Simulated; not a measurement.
# Al2F6, PBE: a self-consistent calculation at fixed positions

Program: an electronic-structure code (development build), plane waves with its own PAW datasets. The cell is a known structure type with other elements put in, then strained and with its atoms displaced. It was generated, and needn't be a real material.

## Input

Lengths are in Å, energies in eV and positions fractional. Keys for the starting density, mixing and convergence are left out.

```yaml
crystal:
  lattice:
    - [5.065285, 0.023334, 0.090504]
    - [-2.512434, 4.306372, -0.082642]
    - [-2.443752, 1.388488, 4.544586]
  atoms:
    - { symbol: Al, position: [0.022053, 0.006938, 0.034961] }
    - { symbol: Al, position: [0.492786, 0.51034, 0.485965] }
    - { symbol: F, position: [0.87595, 0.776245, 0.716647] }
    - { symbol: F, position: [0.225908, 0.37646, 0.732274] }
    - { symbol: F, position: [0.681714, 0.147907, 0.77198] }
    - { symbol: F, position: [0.118153, 0.246484, 0.234985] }
    - { symbol: F, position: [0.766829, 0.631526, 0.240424] }
    - { symbol: F, position: [0.352038, 0.867542, 0.234852] }
kpoints:
  mp_grid: { grid: [4, 4, 4], shift: [0.0, 0.0, 0.0] }
magnetization:
  spin_polarized: false
scf:
  occupations: { method: tetrahedron }
  lower_state_search: "off"
hamiltonian:
  pseudopotentials: { kind: paw }
  xc: pbe
basis:
  ecutwfc: 420
```

## Result

- Free energy: -5934.8386 eV per cell, -741.8548 eV per atom (its zero depends on the PAW datasets)
- Valence electrons: 48
- k-points at the start of the run: 36
- Spin: not polarised

Electrons near each atom are the smooth valence density's integral over a sphere (radii in Å: Al 1.40, F 0.96). The spheres may overlap, only waves up to 11 Å⁻¹ are summed, and the values aren't ionic charges.

| Atom | Electrons |
|---|---|
| Al 1 | 3.74 |
| Al 2 | 2.44 |
| F 3 | 6.71 |
| F 4 | 6.72 |
| F 5 | 6.73 |
| F 6 | 6.79 |
| F 7 | 6.75 |
| F 8 | 6.76 |

Long-wave Fourier components of the smooth valence density, as the integral over the cell of the density times exp(-iG·r), in electrons:

| h k l | d, Å | Re | Im |
|---|---|---|---|
| 0 0 1 | 4.600 | 0.45 | -0.37 |
| 1 0 0 | 4.207 | 4.37 | 0.79 |
| 0 1 0 | 4.141 | 0.46 | -0.20 |
| 1 -1 -1 | 4.101 | 1.36 | 0.26 |
| 1 -1 0 | 3.747 | 6.01 | 1.89 |
| 1 0 -1 | 3.665 | 6.54 | -1.03 |
| 0 1 1 | 3.631 | 8.10 | -1.35 |
| 1 0 1 | 2.741 | -6.44 | 0.92 |
| 0 1 -1 | 2.718 | -4.07 | -1.25 |
| 1 -1 -2 | 2.652 | -3.00 | 2.31 |
| 2 -1 -1 | 2.531 | -13.8 | 1.38 |
| 1 1 0 | 2.513 | -10.5 | -0.24 |
| 1 -2 -1 | 2.492 | -15.3 | -0.07 |
| 1 -1 1 | 2.373 | -4.37 | 0.50 |

This state isn't known to be the ground state.
